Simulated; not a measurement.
# Pt3PdNa2, r2SCAN: a self-consistent calculation at fixed positions

Program: an electronic-structure code (development build), plane waves with its own PAW datasets. The cell is a crystal's, with a point defect. It was generated, and needn't be a real material.

## Input

Lengths are in Å, energies in eV and positions fractional. Keys for the starting density, mixing and convergence are left out.

```yaml
crystal:
  lattice:
    - [0.125539, 3.871123, 3.804941]
    - [3.732288, 0.137456, 3.793024]
    - [3.875245, 4.002164, -0.005502]
  atoms:
    - { symbol: Pt, position: [0.500502, 0.493373, 0.479414] }
    - { symbol: Pt, position: [0.056772, 0.426532, 0.491243] }
    - { symbol: Pd, position: [0.489479, 0.470016, 0.9963] }
    - { symbol: Pt, position: [0.517012, 0.016367, 0.493037] }
    - { symbol: Na, position: [0.131277, 0.105389, 0.140938] }
    - { symbol: Na, position: [0.874607, 0.878835, 0.849558] }
kpoints:
  mp_grid: { grid: [4, 4, 4], shift: [0.0, 0.0, 0.0] }
magnetization:
  spin_polarized: false
scf:
  occupations: { method: fermi_dirac }
  lower_state_search: "off"
hamiltonian:
  pseudopotentials: { kind: paw }
  xc: r2scan
basis:
  ecutwfc: 500
```

## Result

- Free energy: -47573.7314 eV per cell, -7928.9552 eV per atom (its zero depends on the PAW datasets)
- Energy extrapolated to zero smearing: -47573.6660 eV per cell
- Valence electrons: 90
- k-points at the start of the run: 36
- Spin: not polarised

Electrons near each atom are the smooth valence density's integral over a sphere (radii in Å: Pt 1.40, Pd 1.40, Na 1.40). The spheres may overlap, only waves up to 11 Å⁻¹ are summed, and the values aren't ionic charges.

| Atom | Electrons |
|---|---|
| Pt 1 | 17.06 |
| Pt 2 | 17.25 |
| Pd 3 | 17.35 |
| Pt 4 | 17.27 |
| Na 5 | 8.36 |
| Na 6 | 8.34 |

Long-wave Fourier components of the smooth valence density, as its integral over the cell times exp(-iG·r), in electrons:

| h k l | d, Å | Re | Im |
|---|---|---|---|
| 0 0 1 | 4.497 | -18.5 | -2.64 |
| 1 1 1 | 4.488 | 16.5 | 0.86 |
| 1 0 0 | 4.295 | -18.7 | -4.47 |
| 0 1 0 | 4.277 | -15.3 | -10.3 |
| 1 0 1 | 3.861 | -2.24 | 3.49 |
| 1 1 0 | 3.802 | 1.33 | 5.31 |
| 0 1 1 | 3.734 | -2.94 | 6.43 |
| 1 1 2 | 2.784 | -12.1 | 4.16 |
| 2 1 1 | 2.711 | -12.7 | -1.85 |
| 0 1 -1 | 2.706 | 10.9 | 2.98 |
| 1 0 -1 | 2.670 | 12.1 | 0.17 |
| 1 2 1 | 2.658 | -10.9 | -12.2 |
| 1 -1 0 | 2.594 | 16.0 | 4.35 |
| 2 1 2 | 2.365 | -23.0 | -6.82 |

This state isn't known to be the ground state.
